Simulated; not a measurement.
# Mg6H2, B3LYP: a self-consistent calculation at fixed positions

Program: an electronic-structure code (development build), plane waves with its own PAW datasets. The cell is a known structure type with other elements put in, then strained and with its atoms displaced. It was generated, and needn't be a real material.

## Input

Lengths are in Å, energies in eV and positions fractional. Keys for the starting density, mixing and convergence are left out.

```yaml
crystal:
  lattice:
    - [4.416292, -0.009428, 0.004637]
    - [-2.216311, 3.801111, 0.007782]
    - [0.008389, 0.021099, 7.902974]
  atoms:
    - { symbol: Mg, position: [0.328836, 0.671842, 0.582539] }
    - { symbol: Mg, position: [0.67662, 0.332902, 0.087016] }
    - { symbol: Mg, position: [0.313863, 0.672016, 0.936735] }
    - { symbol: Mg, position: [0.643489, 0.29591, 0.413085] }
    - { symbol: Mg, position: [0.032232, 0.061486, 0.256532] }
    - { symbol: Mg, position: [0.980683, 0.003918, 0.754338] }
    - { symbol: H, position: [0.32888, 0.704109, 0.248721] }
    - { symbol: H, position: [0.675771, 0.330259, 0.730515] }
kpoints:
  mp_grid: { grid: [3, 3, 2], shift: [0, 0, 0] }
magnetization:
  spin_polarized: false
scf:
  occupations: { method: fermi_dirac, width: 0.0115 }
hamiltonian:
  pseudopotentials: { kind: paw }
  xc: b3lyp
basis:
  ecutwfc: 420
```

## Result

The hybrid ran on the mesh above. Its free energy and density were then corrected to a 5×5×3 mesh, by adding the change that a BLYP run showed between the two meshes.

- Free energy: -11590.6391 eV per cell, -1448.8299 eV per atom (its zero depends on the PAW datasets)
- Valence electrons: 62
- k-points at the start of the run: 10
- Spin: not polarised

Electrons near each atom are the smooth valence density's integral over a sphere (radii in Å: Mg 1.40, H 0.66). The spheres may overlap, only waves up to 11 Å⁻¹ are summed, and the values aren't ionic charges.

| Atom | Electrons |
|---|---|
| Mg 1 | 9.00 |
| Mg 2 | 9.10 |
| Mg 3 | 9.02 |
| Mg 4 | 9.10 |
| Mg 5 | 8.99 |
| Mg 6 | 8.89 |
| H 7 | 0.57 |
| H 8 | 0.57 |

Long-wave Fourier components of the smooth valence density, as its integral over the cell times exp(-iG·r), in electrons:

| h k l | d, Å | Re | Im |
|---|---|---|---|
| 0 0 1 | 7.903 | 0.27 | -1.48 |
| 0 0 2 | 3.951 | -0.61 | -0.27 |
| 1 -1 0 | 3.825 | -3.74 | 2.19 |
| 1 0 0 | 3.810 | -0.48 | -1.55 |
| 0 1 0 | 3.796 | 0.94 | -3.66 |
| 1 -1 -1 | 3.444 | 9.65 | -0.79 |
| 1 -1 1 | 3.442 | -11.0 | 0.61 |
| 1 0 1 | 3.438 | 10.2 | 1.45 |
| 0 1 1 | 3.429 | -15.9 | 1.49 |
| 1 0 -1 | 3.426 | -7.20 | -1.30 |
| 0 1 -1 | 3.415 | 12.6 | 0.83 |
| 1 -1 -2 | 2.749 | -21.6 | -1.80 |
| 1 0 2 | 2.749 | -19.2 | -0.82 |
| 1 -1 2 | 2.747 | -20.1 | 0.36 |

This state isn't known to be the ground state.
